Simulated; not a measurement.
# PdF, a composed functional: a self-consistent calculation at fixed positions

Program: an electronic-structure code (development build), plane waves with its own PAW datasets. The cell is a known structure type with other elements put in, at an estimated volume. It was generated, and needn't be a real material.

## Input

Lengths are in Å, energies in eV and positions fractional. Keys for the starting density, mixing and convergence are left out.

```yaml
crystal:
  lattice:
    - [0.0, 2.31102278, 2.31102278]
    - [2.31102278, 0.0, 2.31102278]
    - [2.31102278, 2.31102278, 0.0]
  atoms:
    - { symbol: Pd, position: [0.0, 0.0, 0.0] }
    - { symbol: F, position: [0.5, 0.5, 0.5] }
kpoints:
  mp_grid: { grid: [4, 4, 4], shift: [0, 0, 0] }
magnetization:
  spin_polarized: false
scf:
  occupations: { method: fermi_dirac }
hamiltonian:
  pseudopotentials: { kind: paw }
  xc: { exchange: pbe, correlation: pbe, exx: { coeff: 0.311 } }
basis:
  ecutwfc: 420
```

## Result

The hybrid ran on the mesh above. Its free energy and density were then corrected to a 7×7×7 mesh, by adding the change that a PBE run showed between the two meshes.

- Free energy: -7780.5566 eV per cell, -3890.2783 eV per atom (its zero depends on the PAW datasets)
- Valence electrons: 25
- k-points at the start of the run: 8
- Spin: not polarised

Electrons near each atom are the smooth valence density's integral over a sphere (radii in Å: Pd 1.40, F 0.96). The spheres may overlap, only waves up to 11 Å⁻¹ are summed, and the values aren't ionic charges.

| Atom | Electrons |
|---|---|
| Pd 1 | 17.06 |
| F 2 | 6.71 |

Long-wave Fourier components of the smooth valence density, as its integral over the cell times exp(-iG·r), in electrons:

| h k l | d, Å | Re | Im |
|---|---|---|---|
| 0 0 1 | 2.668 | 5.53 | 0.00 |
| 0 1 0 | 2.668 | 5.53 | 0.00 |
| 1 0 0 | 2.668 | 5.53 | 0.00 |
| 1 1 1 | 2.668 | 5.53 | 0.00 |
| 0 1 1 | 2.311 | 13.7 | 0.00 |
| 1 0 1 | 2.311 | 13.7 | 0.00 |
| 1 1 0 | 2.311 | 13.7 | 0.00 |
| 0 1 -1 | 1.634 | 8.28 | 0.00 |
| 1 0 -1 | 1.634 | 8.28 | 0.00 |
| 1 1 2 | 1.634 | 8.28 | 0.00 |
| 1 2 1 | 1.634 | 8.28 | 0.00 |
| 1 -1 0 | 1.634 | 8.28 | 0.00 |
| 2 1 1 | 1.634 | 8.28 | 0.00 |
| 0 1 2 | 1.394 | 1.16 | 0.00 |

A later search on this cell and these settings reached a state 29 meV per atom lower, so the state above isn't the ground state.
